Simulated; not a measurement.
# TiO2H2, a composed functional: a self-consistent calculation at fixed positions

Program: an electronic-structure code (development build), plane waves with its own PAW datasets. The cell is a known structure type with other elements put in, at an estimated volume. It was generated, and needn't be a real material.

## Input

Lengths are in Å, energies in eV and positions fractional. Keys for the starting density, mixing and convergence are left out.

```yaml
crystal:
  lattice:
    - [3.138378, 0.0, 0.0]
    - [-1.569189, 2.71791669, 0.0]
    - [0.0, 0.0, 4.76439273]
  atoms:
    - { symbol: Ti, position: [0.0, 0.0, 0.0], spin: 1.0 }
    - { symbol: O, position: [0.3333, 0.6667, 0.7813] }
    - { symbol: O, position: [0.6667, 0.3333, 0.2187] }
    - { symbol: H, position: [0.3616, 0.6384, 0.5839] }
    - { symbol: H, position: [0.6384, 0.3616, 0.4161] }
kpoints:
  mp_grid: { grid: [7, 7, 4], shift: [0, 0, 0] }
magnetization:
  spin_polarized: true
scf:
  occupations: { method: fermi_dirac }
hamiltonian:
  pseudopotentials: { kind: paw }
  xc: { exchange: pbesol, correlation: pbesol, exx: { coeff: 0.167 } }
basis:
  ecutwfc: 420
```

## Result

- Free energy: -3636.2604 eV per cell, -727.2521 eV per atom (its zero depends on the PAW datasets)
- Energy extrapolated to zero smearing: -3636.2569 eV per cell
- Valence electrons: 26
- k-points at the start of the run: 60
- Spin: collinear
- Total spin moment of the cell: about 2.0 μB

Electrons near each atom are the smooth valence density's integral over a sphere (radii in Å: Ti 1.40, O 0.95, H 0.66). The spheres may overlap, only waves up to 11 Å⁻¹ are summed, and the values aren't ionic charges. The spin moments are the program's own, from other spheres that don't overlap.

| Atom | Electrons | Spin moment, μB |
|---|---|---|
| Ti 1 | 11.48 | 1.24 |
| O 2 | 5.95 | 0.00 |
| O 3 | 5.95 | 0.00 |
| H 4 | 1.10 | 0.01 |
| H 5 | 1.10 | 0.01 |

Long-wave Fourier components of the smooth valence density, as its integral over the cell times exp(-iG·r), in electrons:

| h k l | d, Å | Re | Im |
|---|---|---|---|
| 0 0 1 | 4.764 | 10.4 | 0.00 |
| 0 1 0 | 2.718 | 2.06 | 0.00 |
| 1 0 0 | 2.718 | 2.06 | 0.00 |
| 1 -1 0 | 2.718 | 2.54 | 0.00 |
| 0 0 2 | 2.382 | -0.72 | 0.00 |
| 0 1 1 | 2.361 | -1.00 | 0.00 |
| 0 1 -1 | 2.361 | 12.3 | 0.00 |
| 1 0 1 | 2.361 | 12.3 | 0.00 |
| 1 0 -1 | 2.361 | -1.00 | 0.00 |
| 1 -1 1 | 2.361 | -1.25 | 0.00 |
| 1 -1 -1 | 2.361 | 12.1 | 0.00 |
| 0 1 2 | 1.792 | 5.05 | 0.00 |
| 0 1 -2 | 1.792 | 7.75 | 0.00 |
| 1 0 2 | 1.792 | 7.75 | 0.00 |

This state isn't known to be the ground state.
